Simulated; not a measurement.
# CaTiBe2O6, r2SCAN: a self-consistent calculation at fixed positions

Program: an electronic-structure code (development build), plane waves with its own PAW datasets. The cell is a known structure type with other elements put in, at an estimated volume. It was generated, and needn't be a real material.

## Input

Lengths are in Å, energies in eV and positions fractional. Keys for the starting density, mixing and convergence are left out.

```yaml
crystal:
  lattice:
    - [2.38713502, 4.13463762, 0.0]
    - [-2.38713502, 4.13463762, 0.0]
    - [0.0, -2.75642541, 5.32755112]
  atoms:
    - { symbol: Ca, position: [0.0, 0.0, 0.0] }
    - { symbol: Ti, position: [0.5, 0.5, 0.5] }
    - { symbol: Be, position: [0.2435, 0.2435, 0.7305] }
    - { symbol: Be, position: [0.7565, 0.7565, 0.2695] }
    - { symbol: O, position: [0.4814, 0.9719, 0.732] }
    - { symbol: O, position: [0.2787, 0.4814, 0.732] }
    - { symbol: O, position: [0.9719, 0.2787, 0.732] }
    - { symbol: O, position: [0.5186, 0.0281, 0.268] }
    - { symbol: O, position: [0.7213, 0.5186, 0.268] }
    - { symbol: O, position: [0.0281, 0.7213, 0.268] }
kpoints:
  mp_grid: { grid: [5, 5, 4], shift: [0.5, 0.5, 0.0] }
magnetization:
  spin_polarized: false
scf:
  occupations: { method: fermi_dirac }
  lower_state_search: "off"
hamiltonian:
  pseudopotentials: { kind: paw }
  xc: r2scan
basis:
  ecutwfc: 500
```

## Result

- Free energy: -7921.5324 eV per cell, -792.1532 eV per atom (its zero depends on the PAW datasets)
- Energy extrapolated to zero smearing: -7921.4223 eV per cell
- Valence electrons: 62
- k-points at the start of the run: 51
- Spin: not polarised

Electrons near each atom are the smooth valence density's integral over a sphere (radii in Å: Ca 1.40, Ti 1.40, Be 1.31, O 0.95). The spheres may overlap, only waves up to 11 Å⁻¹ are summed, and the values aren't ionic charges.

| Atom | Electrons |
|---|---|
| Ca 1 | 8.48 |
| Ti 2 | 10.88 |
| Be 3 | 10.17 |
| Be 4 | 10.17 |
| O 5 | 5.86 |
| O 6 | 5.86 |
| O 7 | 5.86 |
| O 8 | 5.86 |
| O 9 | 5.86 |
| O 10 | 5.86 |

Long-wave Fourier components of the smooth valence density, as its integral over the cell times exp(-iG·r), in electrons:

| h k l | d, Å | Re | Im |
|---|---|---|---|
| 0 0 1 | 5.328 | -5.87 | 0.00 |
| 0 1 0 | 4.003 | -3.53 | 0.00 |
| 1 0 0 | 4.003 | -3.53 | 0.00 |
| 1 1 -1 | 4.003 | -3.53 | 0.00 |
| 0 1 -1 | 3.672 | 3.80 | 0.00 |
| 1 0 -1 | 3.672 | 3.80 | 0.00 |
| 1 1 0 | 3.672 | 3.80 | 0.00 |
| 0 1 1 | 2.873 | 21.7 | 0.00 |
| 1 0 1 | 2.873 | 21.7 | 0.00 |
| 1 1 -2 | 2.873 | 21.7 | 0.00 |
| 0 0 2 | 2.664 | -13.8 | 0.00 |
| 0 1 -2 | 2.529 | 2.06 | 0.00 |
| 1 0 -2 | 2.529 | 2.06 | 0.00 |
| 1 1 1 | 2.529 | 2.06 | 0.00 |

This state isn't known to be the ground state.
